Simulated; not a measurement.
# Sn2Rh2, PBE with spin-orbit coupling: a self-consistent calculation at fixed positions

Program: an electronic-structure code (development build), plane waves with its own PAW datasets. The cell is a known structure type with other elements put in, then strained and with its atoms displaced. It was generated, and needn't be a real material.

## Input

Lengths are in Å, energies in eV and positions fractional. Keys for the starting density, mixing and convergence are left out.

```yaml
crystal:
  lattice:
    - [0.000421, 3.230935, 3.355991]
    - [3.244493, 0.0573, 3.299112]
    - [3.323398, 3.252961, -0.021605]
  atoms:
    - { symbol: Sn, position: [0.490823, 0.509856, 0.507525] }
    - { symbol: Sn, position: [0.981649, 0.008012, 0.008923] }
    - { symbol: Rh, position: [0.238263, 0.247695, 0.248086] }
    - { symbol: Rh, position: [0.765125, 0.739115, 0.748674] }
kpoints:
  mp_grid: { grid: [5, 5, 5], shift: [0.5, 0.0, 0.5] }
magnetization:
  noncollinear: true
  spin_orbit: true
scf:
  occupations: { method: gaussian, width: 0.0418 }
hamiltonian:
  pseudopotentials: { kind: paw_fr }
  xc: pbe
basis:
  ecutwfc: 420
```

## Result

- Free energy: -24863.2762 eV per cell, -6215.8191 eV per atom (its zero depends on the PAW datasets)
- Energy extrapolated to zero smearing: -24863.2750 eV per cell
- Valence electrons: 62
- k-points at the start of the run: 63
- Spin: spinor wavefunctions, with every site's spin moment under 0.01 μB

Electrons near each atom are the smooth valence density's integral over a sphere (radii in Å: Sn 1.40, Rh 1.40). The spheres may overlap, only waves up to 11 Å⁻¹ are summed, and the values aren't ionic charges.

| Atom | Electrons |
|---|---|
| Sn 1 | 12.34 |
| Sn 2 | 12.34 |
| Rh 3 | 16.27 |
| Rh 4 | 16.28 |

Long-wave Fourier components of the smooth valence density, as the integral over the cell of the density times exp(-iG·r), in electrons:

| h k l | d, Å | Re | Im |
|---|---|---|---|
| 0 0 1 | 3.831 | 0.04 | -0.08 |
| 1 1 1 | 3.799 | -1.50 | 0.52 |
| 1 0 0 | 3.795 | 2.10 | 0.53 |
| 0 1 0 | 3.710 | -0.67 | 0.08 |
| 1 1 0 | 3.337 | -5.61 | -0.18 |
| 0 1 1 | 3.282 | -5.64 | -3.11 |
| 1 0 1 | 3.212 | -5.44 | 0.62 |
| 1 0 -1 | 2.369 | 29.5 | 1.41 |
| 2 1 1 | 2.328 | 28.9 | 1.31 |
| 1 1 2 | 2.325 | 29.0 | -0.07 |
| 1 2 1 | 2.313 | 28.7 | 0.39 |
| 0 1 -1 | 2.302 | 28.7 | 0.46 |
| 1 -1 0 | 2.268 | 27.9 | 0.89 |
| 2 1 0 | 2.017 | -1.98 | 0.63 |

This state isn't known to be the ground state.
